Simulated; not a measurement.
# Ag2Ba2Te2, HSE06: a self-consistent calculation at fixed positions

Program: an electronic-structure code (development build), plane waves with its own PAW datasets. The cell is a known structure type with other elements put in, at an estimated volume. It was generated, and needn't be a real material.

## Input

Lengths are in Å, energies in eV and positions fractional. Keys for the starting density, mixing and convergence are left out.

```yaml
crystal:
  lattice:
    - [4.895253, 0.0, 0.0]
    - [0.0, 4.895253, 0.0]
    - [0.0, 0.0, 7.946404]
  atoms:
    - { symbol: Ag, position: [0.75, 0.25, 0.5] }
    - { symbol: Ag, position: [0.25, 0.75, 0.5] }
    - { symbol: Ba, position: [0.25, 0.25, 0.166] }
    - { symbol: Ba, position: [0.75, 0.75, 0.834] }
    - { symbol: Te, position: [0.25, 0.25, 0.723] }
    - { symbol: Te, position: [0.75, 0.75, 0.277] }
kpoints:
  mp_grid: { grid: [2, 2, 1], shift: [0, 0, 0] }
magnetization:
  spin_polarized: false
scf:
  occupations: { method: methfessel_paxton, width: 0.0143 }
hamiltonian:
  pseudopotentials: { kind: paw }
  xc: hse06
basis:
  ecutwfc: 420
```

## Result

The hybrid ran on the mesh above. Its free energy and density were then corrected to a 4×4×3 mesh, by adding the change that a PBE run showed between the two meshes.

- Free energy: -41069.8557 eV per cell, -6844.9760 eV per atom (its zero depends on the PAW datasets)
- Valence electrons: 90
- k-points at the start of the run: 3
- Spin: not polarised

Electrons near each atom are the smooth valence density's integral over a sphere (radii in Å: Ag 1.40, Ba 1.40, Te 1.40). The spheres may overlap, only waves up to 11 Å⁻¹ are summed, and the values aren't ionic charges.

| Atom | Electrons |
|---|---|
| Ag 1 | 17.99 |
| Ag 2 | 17.99 |
| Ba 3 | 7.36 |
| Ba 4 | 7.36 |
| Te 5 | 14.13 |
| Te 6 | 14.13 |

Long-wave Fourier components of the smooth valence density, as its integral over the cell times exp(-iG·r), in electrons:

| h k l | d, Å | Re | Im |
|---|---|---|---|
| 0 0 1 | 7.946 | -32.2 | 0.00 |
| 0 1 1 | 4.168 | 14.1 | 0.00 |
| 0 1 -1 | 4.168 | -14.1 | 0.00 |
| 1 0 1 | 4.168 | 14.1 | 0.00 |
| 1 0 -1 | 4.168 | -14.1 | 0.00 |
| 0 0 2 | 3.973 | 2.86 | 0.00 |
| 1 1 0 | 3.462 | -1.82 | 0.00 |
| 1 -1 0 | 3.462 | 1.82 | 0.00 |
| 1 1 1 | 3.174 | -26.8 | 0.00 |
| 1 1 -1 | 3.174 | -26.8 | 0.00 |
| 1 -1 1 | 3.174 | 26.8 | 0.00 |
| 1 -1 -1 | 3.174 | 26.8 | 0.00 |
| 0 1 2 | 3.085 | -12.5 | 0.00 |
| 0 1 -2 | 3.085 | 12.5 | 0.00 |

This state isn't known to be the ground state.
